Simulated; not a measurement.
# NiFe3, PBE with spin-orbit coupling: a self-consistent calculation at fixed positions

Program: an electronic-structure code (development build), plane waves with its own PAW datasets. The cell is a known structure type with other elements put in, at an estimated volume. It was generated, and needn't be a real material.

## Input

Lengths are in Å, energies in eV and positions fractional. Keys for the starting density, mixing and convergence are left out.

```yaml
crystal:
  lattice:
    - [0.0, 3.350195, 0.0]
    - [3.350195, 0.0, 0.0]
    - [1.675097, 1.675097, -3.861256]
  atoms:
    - { symbol: Ni, position: [0.0, 0.0, 0.0], spin: 2, spin_axis: [0.36978, 0.36978, -0.85237] }
    - { symbol: Fe, position: [0.5, 0.5, 0.0], spin: -4, spin_axis: [0.36978, 0.36978, -0.85237] }
    - { symbol: Fe, position: [0.75, 0.25, 0.5], spin: 4, spin_axis: [0.36978, 0.36978, -0.85237] }
    - { symbol: Fe, position: [0.25, 0.75, 0.5], spin: -4, spin_axis: [0.36978, 0.36978, -0.85237] }
kpoints:
  mp_grid: { grid: [6, 6, 5], shift: [0.0, 0.0, 0.5] }
magnetization:
  noncollinear: true
  spin_orbit: true
scf:
  occupations: { method: fermi_dirac }
hamiltonian:
  pseudopotentials: { kind: paw_fr }
  xc: pbe
basis:
  ecutwfc: 420
```

## Result

- Free energy: -19281.7679 eV per cell, -4820.4420 eV per atom (its zero depends on the PAW datasets)
- Energy extrapolated to zero smearing: -19281.6972 eV per cell
- Valence electrons: 66
- k-points at the start of the run: 105
- Spin: spinor wavefunctions
- Total spin moment of the cell: about (5.4, 5.4, 0.8) μB

Electrons near each atom are the smooth valence density's integral over a sphere (radii in Å: Ni 1.38, Fe 1.40). The spheres may overlap, only waves up to 11 Å⁻¹ are summed, and the values aren't ionic charges. The spin moments are the program's own, under a smooth weight round each atom that overlaps its neighbours', so an atom can show some of a neighbour's spin and they needn't add up to the total.

| Atom | Electrons | Spin moment (x, y, z), μB |
|---|---|---|
| Ni 1 | 18.15 | 0.53, 0.53, 0.08 |
| Fe 2 | 16.04 | 1.70, 1.70, 0.28 |
| Fe 3 | 16.15 | 1.56, 1.56, 0.23 |
| Fe 4 | 16.15 | 1.56, 1.56, 0.23 |

Long-wave Fourier components of the smooth valence density, as its integral over the cell times exp(-iG·r), in electrons:

| h k l | d, Å | Re | Im |
|---|---|---|---|
| 0 0 1 | 3.861 | 2.12 | 0.00 |
| 0 1 0 | 3.073 | 2.17 | 0.00 |
| 1 0 0 | 3.073 | 2.17 | 0.00 |
| 0 1 1 | 3.073 | 2.17 | 0.00 |
| 1 0 1 | 3.073 | 2.17 | 0.00 |
| 1 -1 0 | 2.369 | 2.15 | 0.00 |
| 1 1 1 | 2.369 | 2.15 | 0.00 |
| 0 1 -1 | 2.041 | 2.10 | 0.00 |
| 1 0 -1 | 2.041 | 2.10 | 0.00 |
| 0 1 2 | 2.041 | 2.10 | 0.00 |
| 1 0 2 | 2.041 | 2.10 | 0.00 |
| 1 1 0 | 2.019 | 35.8 | 0.00 |
| 1 -1 1 | 2.019 | 35.8 | 0.00 |
| 1 -1 -1 | 2.019 | 35.8 | 0.00 |

This state isn't known to be the ground state.
